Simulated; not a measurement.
# Dy2Y2, PBE +U: a self-consistent calculation at fixed positions

Program: an electronic-structure code (development build), plane waves with its own PAW datasets. The cell is a known structure type with other elements put in, at an estimated volume. It was generated, and needn't be a real material.

## Input

Lengths are in Å, energies in eV and positions fractional. Keys for the starting density, mixing and convergence are left out.

```yaml
crystal:
  lattice:
    - [0.0, 5.71588801, 5.71588801]
    - [2.85794401, 0.0, 2.85794401]
    - [2.85794401, 2.85794401, 0.0]
  atoms:
    - { symbol: Dy, position: [0.0, 0.0, 0.0] }
    - { symbol: Dy, position: [0.5, 0.0, 0.0] }
    - { symbol: "Y", position: [0.25, 0.5, 0.5] }
    - { symbol: "Y", position: [0.75, 0.5, 0.5] }
kpoints:
  mp_grid: { grid: [3, 5, 5], shift: [0.0, 0.0, 0.0] }
magnetization:
  spin_polarized: true
scf:
  occupations: { method: fermi_dirac }
hamiltonian:
  pseudopotentials: { kind: paw }
  xc: pbe
  hubbard:
    projectors: all-electron-ortho-atomic
    sites: [{ species: Dy, l: f, u_eff: 4.75 }]
basis:
  ecutwfc: 420
```

## Result

- Free energy: -28901.8619 eV per cell, -7225.4655 eV per atom (its zero depends on the PAW datasets)
- Energy extrapolated to zero smearing: -28901.7823 eV per cell
- Valence electrons: 62
- k-points at the start of the run: 38 (the crystal's symmetry wasn't imposed)
- Spin: collinear
- Total spin moment of the cell: about 11.6 μB

Electrons near each atom are the smooth valence density's integral over a sphere (radii in Å: Dy 1.40, Y 1.40). The spheres may overlap, only waves up to 11 Å⁻¹ are summed, and the values aren't ionic charges. The spin moments are the program's own, from other spheres that don't overlap.

| Atom | Electrons | Spin moment, μB |
|---|---|---|
| Dy 1 | 18.18 | 5.24 |
| Dy 2 | 18.18 | 5.24 |
| Y 3 | 9.34 | 0.21 |
| Y 4 | 9.34 | 0.21 |

Long-wave Fourier components of the smooth valence density, as its integral over the cell times exp(-iG·r), in electrons:

| h k l | d, Å | Re | Im |
|---|---|---|---|
| 0 0 1 | 3.300 | 15.0 | 0.00 |
| 0 1 0 | 3.300 | 15.0 | 0.00 |
| 2 1 1 | 3.300 | 15.0 | 0.00 |
| 2 0 0 | 3.300 | 15.0 | 0.00 |
| 0 1 1 | 2.858 | 33.8 | 0.00 |
| 2 0 1 | 2.858 | 33.8 | 0.00 |
| 2 1 0 | 2.858 | 33.8 | 0.00 |
| 0 1 -1 | 2.021 | 23.0 | 0.00 |
| 2 1 2 | 2.021 | 23.0 | 0.00 |
| 2 2 1 | 2.021 | 23.0 | 0.00 |
| 2 0 -1 | 2.021 | 23.1 | 0.00 |
| 2 -1 0 | 2.021 | 23.1 | 0.00 |
| 4 1 1 | 2.021 | 23.0 | 0.00 |
| 2 2 2 | 1.723 | 9.75 | 0.00 |

This state isn't known to be the ground state. An open f shell has many self-consistent states, and a run often ends in a higher one.
